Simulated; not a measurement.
# Pb2Mn2Ge2, PBE: a self-consistent calculation at fixed positions

Program: an electronic-structure code (development build), plane waves with its own PAW datasets. The cell is a known structure type with other elements put in, at an estimated volume. It was generated, and needn't be a real material.

## Input

Lengths are in Å, energies in eV and positions fractional. Keys for the starting density, mixing and convergence are left out.

```yaml
crystal:
  lattice:
    - [4.357006, 0.0, 0.0]
    - [0.0, 4.357006, 0.0]
    - [0.0, 0.0, 7.201208]
  atoms:
    - { symbol: Pb, position: [0.0, 0.5, 0.165] }
    - { symbol: Pb, position: [0.5, 0.0, 0.835] }
    - { symbol: Mn, position: [0.0, 0.0, 0.0] }
    - { symbol: Mn, position: [0.5, 0.5, 0.0] }
    - { symbol: Ge, position: [0.0, 0.5, 0.742] }
    - { symbol: Ge, position: [0.5, 0.0, 0.258] }
kpoints:
  mp_grid: { grid: [4, 4, 3], shift: [0.0, 0.0, 0.0] }
magnetization:
  spin_polarized: false
scf:
  occupations: { method: fermi_dirac }
  lower_state_search: "off"
hamiltonian:
  pseudopotentials: { kind: paw }
  xc: pbe
basis:
  ecutwfc: 420
```

## Result

- Free energy: -40194.9333 eV per cell, -6699.1556 eV per atom (its zero depends on the PAW datasets)
- Energy extrapolated to zero smearing: -40194.8318 eV per cell
- Valence electrons: 86
- k-points at the start of the run: 12
- Spin: not polarised

Electrons near each atom are the smooth valence density's integral over a sphere (radii in Å: Pb 1.40, Mn 1.40, Ge 1.40). The spheres may overlap, only waves up to 11 Å⁻¹ are summed, and the values aren't ionic charges.

| Atom | Electrons |
|---|---|
| Pb 1 | 12.43 |
| Pb 2 | 12.43 |
| Mn 3 | 14.87 |
| Mn 4 | 14.87 |
| Ge 5 | 12.68 |
| Ge 6 | 12.68 |

Long-wave Fourier components of the smooth valence density, as its integral over the cell times exp(-iG·r), in electrons:

| h k l | d, Å | Re | Im |
|---|---|---|---|
| 0 0 1 | 7.201 | 39.2 | 0.00 |
| 0 1 1 | 3.728 | 0.00 | -5.86 |
| 0 1 -1 | 3.728 | 0.00 | 5.86 |
| 1 0 1 | 3.728 | 0.00 | 5.86 |
| 1 0 -1 | 3.728 | 0.00 | -5.86 |
| 0 0 2 | 3.601 | -6.32 | 0.00 |
| 1 1 0 | 3.081 | -13.6 | 0.00 |
| 1 -1 0 | 3.081 | -13.6 | 0.00 |
| 1 1 1 | 2.833 | 13.9 | 0.00 |
| 1 1 -1 | 2.833 | 13.9 | 0.00 |
| 1 -1 1 | 2.833 | 13.9 | 0.00 |
| 1 -1 -1 | 2.833 | 13.9 | 0.00 |
| 0 1 2 | 2.776 | 0.00 | 14.0 |
| 0 1 -2 | 2.776 | 0.00 | -14.0 |

This state isn't known to be the ground state.
